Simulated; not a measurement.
# Os4As8, PBE: a self-consistent calculation at fixed positions

Program: an electronic-structure code (development build), plane waves with its own PAW datasets. The cell is strained, with displaced atoms. It was generated, and needn't be a real material.

## Input

Lengths are in Å, energies in eV and positions fractional. Keys for the starting density, mixing and convergence are left out.

```yaml
crystal:
  lattice:
    - [5.285527, -0.086802, 0.042333]
    - [-0.099289, 6.206528, -0.050014]
    - [0.047135, -0.048684, 5.882945]
  atoms:
    - { symbol: Os, position: [0.999676, 0.996868, 0.999409] }
    - { symbol: Os, position: [0.983755, 0.997141, 0.492777] }
    - { symbol: Os, position: [0.487206, 0.502892, 0.233856] }
    - { symbol: Os, position: [0.505693, 0.50489, 0.738003] }
    - { symbol: As, position: [0.158145, 0.36692, 0.015997] }
    - { symbol: As, position: [0.16145, 0.374643, 0.503664] }
    - { symbol: As, position: [0.828348, 0.642389, 0.01121] }
    - { symbol: As, position: [0.823297, 0.625399, 0.494285] }
    - { symbol: As, position: [0.675299, 0.135676, 0.248937] }
    - { symbol: As, position: [0.67591, 0.145577, 0.759477] }
    - { symbol: As, position: [0.353373, 0.860064, 0.232536] }
    - { symbol: As, position: [0.333642, 0.864579, 0.746124] }
kpoints:
  mp_grid: { grid: [4, 3, 3], shift: [0.5, 0.0, 0.5] }
magnetization:
  spin_polarized: false
scf:
  occupations: { method: fermi_dirac }
  lower_state_search: "off"
hamiltonian:
  pseudopotentials: { kind: paw }
  xc: pbe
basis:
  ecutwfc: 420
```

## Result

- Free energy: -84388.0485 eV per cell, -7032.3374 eV per atom (its zero depends on the PAW datasets)
- Energy extrapolated to zero smearing: -84388.0436 eV per cell
- Valence electrons: 184
- k-points at the start of the run: 18
- Spin: not polarised

Electrons near each atom are the smooth valence density's integral over a sphere (radii in Å: Os 1.40, As 1.40). The spheres may overlap, only waves up to 11 Å⁻¹ are summed, and the values aren't ionic charges.

| Atom | Electrons |
|---|---|
| Os 1 | 15.32 |
| Os 2 | 15.17 |
| Os 3 | 15.43 |
| Os 4 | 15.31 |
| As 5 | 14.55 |
| As 6 | 14.50 |
| As 7 | 14.60 |
| As 8 | 14.65 |
| As 9 | 14.55 |
| As 10 | 14.47 |
| As 11 | 14.46 |
| As 12 | 14.40 |

Long-wave Fourier components of the smooth valence density, as the integral over the cell of the density times exp(-iG·r), in electrons:

| h k l | d, Å | Re | Im |
|---|---|---|---|
| 0 1 0 | 6.204 | -1.88 | 1.41 |
| 0 0 1 | 5.882 | 2.26 | -2.89 |
| 1 0 0 | 5.283 | -0.23 | 3.55 |
| 0 1 -1 | 4.303 | 1.50 | 0.02 |
| 0 1 1 | 4.235 | 2.99 | 1.29 |
| 1 -1 0 | 4.088 | 14.3 | 5.11 |
| 1 0 1 | 3.961 | -0.82 | -1.79 |
| 1 1 0 | 3.960 | 16.0 | -0.85 |
| 1 0 -1 | 3.900 | -0.59 | -0.97 |
| 1 -1 1 | 3.393 | 2.81 | -1.62 |
| 1 -1 -1 | 3.322 | -3.34 | 0.35 |
| 1 1 1 | 3.287 | 1.70 | 2.68 |
| 1 1 -1 | 3.282 | -0.91 | -3.52 |
| 0 2 0 | 3.102 | 26.9 | 0.07 |

This state isn't known to be the ground state.
